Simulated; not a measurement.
# Cl4Ge2H8C2, r2SCAN: a self-consistent calculation at fixed positions

Program: an electronic-structure code (development build), plane waves with its own PAW datasets. The cell is a known structure type with other elements put in, then strained and with its atoms displaced. It was generated, and needn't be a real material.

## Input

Lengths are in Å, energies in eV and positions fractional. Keys for the starting density, mixing and convergence are left out.

```yaml
crystal:
  lattice:
    - [6.048133, 0.131944, 0.025149]
    - [-2.790471, 5.706653, -0.027189]
    - [-0.905713, -2.698697, 7.887117]
  atoms:
    - { symbol: Cl, position: [0.959443, 0.839548, 0.165955] }
    - { symbol: Cl, position: [0.030902, 0.157309, 0.839565] }
    - { symbol: Cl, position: [0.454093, 0.677487, 0.333003] }
    - { symbol: Cl, position: [0.525856, 0.315698, 0.653025] }
    - { symbol: Ge, position: [0.791576, 0.635486, 0.314247] }
    - { symbol: Ge, position: [0.224738, 0.372284, 0.691251] }
    - { symbol: H, position: [0.953263, 0.72606, 0.461254] }
    - { symbol: H, position: [0.053097, 0.284601, 0.53097] }
    - { symbol: C, position: [0.690481, 0.299103, 0.18733] }
    - { symbol: C, position: [0.32542, 0.705868, 0.805671] }
    - { symbol: H, position: [0.560886, 0.252352, 0.070659] }
    - { symbol: H, position: [0.459447, 0.752214, 0.92784] }
    - { symbol: H, position: [0.576997, 0.191097, 0.277409] }
    - { symbol: H, position: [0.415406, 0.80213, 0.739816] }
    - { symbol: H, position: [0.83953, 0.281666, 0.17517] }
    - { symbol: H, position: [0.170736, 0.709862, 0.837165] }
kpoints:
  mp_grid: { grid: [4, 4, 3], shift: [0.5, 0.5, 0.0] }
magnetization:
  spin_polarized: false
scf:
  occupations: { method: fermi_dirac }
  lower_state_search: "off"
hamiltonian:
  pseudopotentials: { kind: paw }
  xc: r2scan
basis:
  ecutwfc: 500
```

## Result

- Free energy: -13576.1671 eV per cell, -848.5104 eV per atom (its zero depends on the PAW datasets)
- Energy extrapolated to zero smearing: -13576.1671 eV per cell
- Valence electrons: 72
- k-points at the start of the run: 24
- Spin: not polarised

Electrons near each atom are the smooth valence density's integral over a sphere (radii in Å: Cl 1.28, Ge 1.40, H 0.66, C 1.06). The spheres may overlap, only waves up to 11 Å⁻¹ are summed, and the values aren't ionic charges.

| Atom | Electrons |
|---|---|
| Cl 1 | 6.34 |
| Cl 2 | 6.27 |
| Cl 3 | 6.24 |
| Cl 4 | 6.35 |
| Ge 5 | 13.93 |
| Ge 6 | 13.94 |
| H 7 | 0.87 |
| H 8 | 0.77 |
| C 9 | 4.51 |
| C 10 | 4.72 |
| H 11 | 0.89 |
| H 12 | 0.83 |
| H 13 | 0.73 |
| H 14 | 1.04 |
| H 15 | 1.04 |
| H 16 | 0.98 |

Long-wave Fourier components of the smooth valence density, as its integral over the cell times exp(-iG·r), in electrons:

| h k l | d, Å | Re | Im |
|---|---|---|---|
| 0 0 1 | 7.883 | -6.71 | -0.26 |
| 0 1 0 | 5.455 | -17.0 | 0.41 |
| 0 1 -1 | 5.374 | -12.5 | 0.05 |
| 1 0 0 | 5.326 | 1.60 | -0.50 |
| 1 -1 0 | 5.204 | 15.8 | 0.26 |
| 1 0 -1 | 5.016 | -23.5 | 1.70 |
| 1 -1 1 | 4.493 | -25.9 | 1.73 |
| 1 -1 -1 | 4.207 | 14.7 | 0.21 |
| 1 0 1 | 3.986 | 32.0 | -0.98 |
| 0 0 2 | 3.942 | -28.3 | 0.43 |
| 0 1 1 | 3.929 | 29.9 | -0.27 |
| 0 1 -2 | 3.840 | 28.7 | -1.16 |
| 1 0 -2 | 3.617 | 5.91 | -0.34 |
| 1 1 -1 | 3.329 | 15.2 | -1.41 |

This state isn't known to be the ground state.
